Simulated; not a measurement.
# Ga4Na, r2SCAN: a self-consistent calculation at fixed positions

Program: an electronic-structure code (development build), plane waves with its own PAW datasets. The cell is a crystal's, with a point defect. It was generated, and needn't be a real material.

## Input

Lengths are in Å, energies in eV and positions fractional. Keys for the starting density, mixing and convergence are left out.

```yaml
crystal:
  lattice:
    - [-0.040634, 4.239195, -0.028865]
    - [4.242657, -0.040634, -0.037874]
    - [2.151474, 2.13774, -5.659251]
  atoms:
    - { symbol: Ga, position: [0.735617, 0.246719, 0.498475] }
    - { symbol: Na, position: [0.258768, 0.755406, 0.489175] }
    - { symbol: Ga, position: [0.00048, 0.996766, 0.004669] }
    - { symbol: Ga, position: [0.392467, 0.38922, 0.224521] }
    - { symbol: Ga, position: [0.606817, 0.623601, 0.777125] }
kpoints:
  mp_grid: { grid: [5, 5, 3], shift: [0.0, 0.0, 0.0] }
magnetization:
  spin_polarized: false
scf:
  occupations: { method: fermi_dirac }
  lower_state_search: "off"
hamiltonian:
  pseudopotentials: { kind: paw }
  xc: r2scan
basis:
  ecutwfc: 500
```

## Result

- Free energy: -16648.6711 eV per cell, -3329.7342 eV per atom (its zero depends on the PAW datasets)
- Energy extrapolated to zero smearing: -16648.6401 eV per cell
- Valence electrons: 61
- k-points at the start of the run: 38
- Spin: not polarised

Electrons near each atom are the smooth valence density's integral over a sphere (radii in Å: Ga 1.40, Na 1.40). The spheres may overlap, only waves up to 11 Å⁻¹ are summed, and the values aren't ionic charges.

| Atom | Electrons |
|---|---|
| Ga 1 | 12.01 |
| Na 2 | 8.56 |
| Ga 3 | 11.60 |
| Ga 4 | 12.05 |
| Ga 5 | 12.00 |

Long-wave Fourier components of the smooth valence density, as its integral over the cell times exp(-iG·r), in electrons:

| h k l | d, Å | Re | Im |
|---|---|---|---|
| 0 0 1 | 5.625 | -4.27 | -1.02 |
| 0 1 1 | 3.993 | -6.01 | 3.72 |
| 1 0 1 | 3.985 | -4.18 | -3.30 |
| 1 0 0 | 3.948 | -7.22 | 2.95 |
| 0 1 0 | 3.945 | -4.56 | -2.23 |
| 1 -1 0 | 3.027 | 11.5 | 0.07 |
| 1 1 1 | 2.970 | 11.5 | -1.83 |
| 0 1 2 | 2.835 | 16.9 | -3.09 |
| 1 0 2 | 2.828 | 17.7 | 1.64 |
| 0 0 2 | 2.812 | 7.43 | 0.70 |
| 1 0 -1 | 2.789 | 18.7 | -1.97 |
| 0 1 -1 | 2.784 | 17.3 | 2.36 |
| 1 -1 -1 | 2.669 | 27.0 | 0.17 |
| 1 -1 1 | 2.663 | 24.8 | 0.57 |

This state isn't known to be the ground state.
